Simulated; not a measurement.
# Co3Ti, PBE: a self-consistent calculation at fixed positions

Program: an electronic-structure code (development build), plane waves with its own PAW datasets. The cell is strained, with displaced atoms. It was generated, and needn't be a real material.

## Input

Lengths are in Å, energies in eV and positions fractional. Keys for the starting density, mixing and convergence are left out.

```yaml
crystal:
  lattice:
    - [3.675945, 0.060022, -0.031439]
    - [0.060022, 3.495241, -0.015086]
    - [-0.031439, -0.015086, 3.578787]
  atoms:
    - { symbol: Co, position: [0.008629, 0.504926, 0.470775] }
    - { symbol: Co, position: [0.509085, 0.010062, 0.555063] }
    - { symbol: Co, position: [0.479864, 0.537049, 0.99745] }
    - { symbol: Ti, position: [0.985795, 0.993355, 0.981304] }
kpoints:
  mp_grid: { grid: [5, 5, 5], shift: [0.0, 0.0, 0.5] }
magnetization:
  spin_polarized: false
scf:
  occupations: { method: fermi_dirac }
  lower_state_search: "off"
hamiltonian:
  pseudopotentials: { kind: paw }
  xc: pbe
basis:
  ecutwfc: 420
```

## Result

- Free energy: -17878.7584 eV per cell, -4469.6896 eV per atom (its zero depends on the PAW datasets)
- Energy extrapolated to zero smearing: -17878.6648 eV per cell
- Valence electrons: 63
- k-points at the start of the run: 63
- Spin: not polarised

Electrons near each atom are the smooth valence density's integral over a sphere (radii in Å: Co 1.39, Ti 1.40). The spheres may overlap, only waves up to 11 Å⁻¹ are summed, and the values aren't ionic charges.

| Atom | Electrons |
|---|---|
| Co 1 | 17.09 |
| Co 2 | 17.15 |
| Co 3 | 17.13 |
| Ti 4 | 11.51 |

Long-wave Fourier components of the smooth valence density, as its integral over the cell times exp(-iG·r), in electrons:

| h k l | d, Å | Re | Im |
|---|---|---|---|
| 1 0 0 | 3.674 | -5.27 | -0.95 |
| 0 0 1 | 3.578 | -4.38 | 3.36 |
| 0 1 0 | 3.494 | -5.01 | 3.05 |
| 1 0 -1 | 2.586 | -5.26 | 4.58 |
| 1 1 0 | 2.575 | -5.16 | 1.99 |
| 1 0 1 | 2.542 | -6.00 | -6.33 |
| 0 1 -1 | 2.510 | -4.61 | -3.28 |
| 1 -1 0 | 2.491 | -5.85 | 4.47 |
| 0 1 1 | 2.490 | -4.13 | 9.67 |
| 1 1 -1 | 2.108 | 34.3 | -1.56 |
| 1 1 1 | 2.072 | 33.2 | -3.11 |
| 1 -1 -1 | 2.050 | 32.7 | 4.29 |
| 1 -1 1 | 2.039 | 32.5 | 2.67 |
| 2 0 0 | 1.837 | 30.2 | 0.99 |

This state isn't known to be the ground state.
